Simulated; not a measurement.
# Cd4B2O8, PBE: a self-consistent calculation at fixed positions

Program: an electronic-structure code (development build), plane waves with its own PAW datasets. The cell is a known structure type with other elements put in, then strained and with its atoms displaced. It was generated, and needn't be a real material.

## Input

Lengths are in Å, energies in eV and positions fractional. Keys for the starting density, mixing and convergence are left out.

```yaml
crystal:
  lattice:
    - [-3.662066, 3.684507, 3.339261]
    - [3.731107, -3.728731, 3.462044]
    - [3.62631, 3.692975, -3.387201]
  atoms:
    - { symbol: Cd, position: [0.357025, 0.272934, 0.386584] }
    - { symbol: Cd, position: [0.693531, 0.118755, 0.100402] }
    - { symbol: Cd, position: [0.867674, 0.962702, 0.580165] }
    - { symbol: Cd, position: [0.016264, 0.627204, 0.900861] }
    - { symbol: B, position: [0.483207, 0.503872, 0.972868] }
    - { symbol: B, position: [0.212519, 0.754281, 0.492946] }
    - { symbol: O, position: [0.598039, 0.43138, 0.779615] }
    - { symbol: O, position: [0.570276, 0.36251, 0.16747] }
    - { symbol: O, position: [0.622772, 0.82798, 0.197172] }
    - { symbol: O, position: [0.159804, 0.382423, 0.823822] }
    - { symbol: O, position: [0.138007, 0.427345, 0.345294] }
    - { symbol: O, position: [0.210418, 0.882783, 0.27834] }
    - { symbol: O, position: [0.118222, 0.827493, 0.708345] }
    - { symbol: O, position: [0.574344, 0.914735, 0.72649] }
kpoints:
  mp_grid: { grid: [4, 4, 4], shift: [0.0, 0.0, 0.0] }
magnetization:
  spin_polarized: false
scf:
  occupations: { method: fermi_dirac }
  lower_state_search: "off"
hamiltonian:
  pseudopotentials: { kind: paw }
  xc: pbe
basis:
  ecutwfc: 420
```

## Result

- Free energy: -37861.1399 eV per cell, -2704.3671 eV per atom (its zero depends on the PAW datasets)
- Energy extrapolated to zero smearing: -37860.9777 eV per cell
- Valence electrons: 134
- k-points at the start of the run: 36
- Spin: not polarised

Electrons near each atom are the smooth valence density's integral over a sphere (radii in Å: Cd 1.40, B 1.15, O 0.95). The spheres may overlap, only waves up to 11 Å⁻¹ are summed, and the values aren't ionic charges.

| Atom | Electrons |
|---|---|
| Cd 1 | 19.11 |
| Cd 2 | 19.19 |
| Cd 3 | 18.89 |
| Cd 4 | 19.14 |
| B 5 | 3.07 |
| B 6 | 2.75 |
| O 7 | 5.68 |
| O 8 | 5.62 |
| O 9 | 5.65 |
| O 10 | 5.66 |
| O 11 | 5.60 |
| O 12 | 5.66 |
| O 13 | 5.69 |
| O 14 | 5.56 |

Long-wave Fourier components of the smooth valence density, as its integral over the cell times exp(-iG·r), in electrons:

| h k l | d, Å | Re | Im |
|---|---|---|---|
| 1 -1 0 | 5.234 | -1.01 | -2.06 |
| 0 0 1 | 5.184 | 1.47 | -1.58 |
| 0 1 0 | 5.044 | 9.07 | -6.51 |
| 0 1 -1 | 5.032 | 8.75 | 9.98 |
| 1 0 0 | 4.968 | 3.87 | 5.16 |
| 1 0 -1 | 4.944 | 3.89 | -9.31 |
| 1 -1 1 | 3.688 | -33.5 | -4.99 |
| 1 -1 -1 | 3.678 | -35.3 | -3.41 |
| 1 1 -1 | 3.400 | -0.51 | -1.17 |
| 1 -2 1 | 3.000 | -32.2 | -1.34 |
| 1 -2 0 | 3.000 | -2.42 | 31.7 |
| 0 1 1 | 2.968 | -33.5 | -0.63 |
| 0 1 -2 | 2.961 | 0.23 | 34.5 |
| 1 0 1 | 2.955 | -4.67 | 33.9 |

This state isn't known to be the ground state.
